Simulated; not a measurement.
# RhLiOs, PBE: a self-consistent calculation at fixed positions

Program: an electronic-structure code (development build), plane waves with its own PAW datasets. The cell is a known structure type with other elements put in, then strained and with its atoms displaced. It was generated, and needn't be a real material.

## Input

Lengths are in Å, energies in eV and positions fractional. Keys for the starting density, mixing and convergence are left out.

```yaml
crystal:
  lattice:
    - [-0.013184, 2.842076, 2.917874]
    - [2.825097, 0.035131, 2.86956]
    - [2.873982, 2.842648, -0.013755]
  atoms:
    - { symbol: Rh, position: [0.466106, 0.499669, 0.51409] }
    - { symbol: Li, position: [0.990819, 0.009137, 0.00835] }
    - { symbol: Os, position: [0.232236, 0.257811, 0.243276] }
kpoints:
  mp_grid: { grid: [5, 6, 5], shift: [0.5, 0.0, 0.0] }
magnetization:
  spin_polarized: false
scf:
  occupations: { method: fermi_dirac }
  lower_state_search: "off"
hamiltonian:
  pseudopotentials: { kind: paw }
  xc: pbe
basis:
  ecutwfc: 420
```

## Result

- Free energy: -17990.2890 eV per cell, -5996.7630 eV per atom (its zero depends on the PAW datasets)
- Energy extrapolated to zero smearing: -17990.2476 eV per cell
- Valence electrons: 36
- k-points at the start of the run: 76
- Spin: not polarised

Electrons near each atom are the smooth valence density's integral over a sphere (radii in Å: Rh 1.40, Li 1.40, Os 1.40). The spheres may overlap, only waves up to 11 Å⁻¹ are summed, and the values aren't ionic charges.

| Atom | Electrons |
|---|---|
| Rh 1 | 16.46 |
| Li 2 | 3.42 |
| Os 3 | 14.97 |

Long-wave Fourier components of the smooth valence density, as its integral over the cell times exp(-iG·r), in electrons:

| h k l | d, Å | Re | Im |
|---|---|---|---|
| 0 0 1 | 3.326 | -9.04 | -9.01 |
| 1 0 0 | 3.325 | -8.15 | -12.2 |
| 1 1 1 | 3.306 | -10.4 | 8.25 |
| 0 1 0 | 3.252 | -9.83 | -9.84 |
| 1 1 0 | 2.900 | 3.18 | 1.66 |
| 0 1 1 | 2.856 | 3.33 | -1.03 |
| 1 0 1 | 2.825 | 3.39 | -0.04 |
| 1 0 -1 | 2.057 | 13.5 | 2.60 |
| 2 1 1 | 2.036 | 13.1 | 3.41 |
| 1 1 2 | 2.021 | 13.3 | 0.86 |
| 1 2 1 | 2.013 | 13.3 | 0.98 |
| 0 1 -1 | 2.011 | 13.3 | 0.13 |
| 1 -1 0 | 1.995 | 12.9 | 2.37 |
| 2 1 0 | 1.756 | -4.07 | 1.68 |

This state isn't known to be the ground state.
